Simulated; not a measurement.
# GeAu, PBE: a self-consistent calculation at fixed positions

Program: an electronic-structure code (development build), plane waves with its own PAW datasets. The cell is a known structure type with other elements put in, then strained and with its atoms displaced. It was generated, and needn't be a real material.

## Input

Lengths are in Å, energies in eV and positions fractional. Keys for the starting density, mixing and convergence are left out.

```yaml
crystal:
  lattice:
    - [3.266979, 0.008883, -0.000433]
    - [0.008883, 3.265512, -0.005274]
    - [-0.000433, -0.005274, 3.268867]
  atoms:
    - { symbol: Ge, position: [0.41444, 0.513383, 0.397021] }
    - { symbol: Au, position: [0.995794, 0.038008, 0.100791] }
kpoints:
  mp_grid: { grid: [6, 6, 6], shift: [0.5, 0.0, 0.0] }
magnetization:
  spin_polarized: false
scf:
  occupations: { method: fermi_dirac }
  lower_state_search: "off"
hamiltonian:
  pseudopotentials: { kind: paw }
  xc: pbe
basis:
  ecutwfc: 420
```

## Result

- Free energy: -17443.2574 eV per cell, -8721.6287 eV per atom (its zero depends on the PAW datasets)
- Energy extrapolated to zero smearing: -17443.2484 eV per cell
- Valence electrons: 33
- k-points at the start of the run: 108
- Spin: not polarised

Electrons near each atom are the smooth valence density's integral over a sphere (radii in Å: Ge 1.40, Au 1.40). The spheres may overlap, only waves up to 11 Å⁻¹ are summed, and the values aren't ionic charges.

| Atom | Electrons |
|---|---|
| Ge 1 | 13.16 |
| Au 2 | 18.11 |

Long-wave Fourier components of the smooth valence density, as its integral over the cell times exp(-iG·r), in electrons:

| h k l | d, Å | Re | Im |
|---|---|---|---|
| 0 0 1 | 3.269 | 2.02 | -13.5 |
| 1 0 0 | 3.267 | 3.86 | -4.87 |
| 0 1 0 | 3.265 | 2.13 | -2.13 |
| 1 1 0 | 2.316 | 15.9 | 1.66 |
| 0 1 -1 | 2.314 | 14.2 | -2.02 |
| 1 0 -1 | 2.311 | 15.0 | 4.50 |
| 1 0 1 | 2.311 | 10.2 | 2.42 |
| 0 1 1 | 2.307 | 12.4 | -2.42 |
| 1 -1 0 | 2.303 | 15.0 | 6.99 |
| 1 1 -1 | 1.892 | -1.06 | 3.93 |
| 1 1 1 | 1.887 | 1.02 | -10.9 |
| 1 -1 1 | 1.885 | 3.80 | -8.91 |
| 1 -1 -1 | 1.881 | -3.04 | 5.09 |
| 0 0 2 | 1.634 | 2.99 | 1.45 |

This state isn't known to be the ground state.
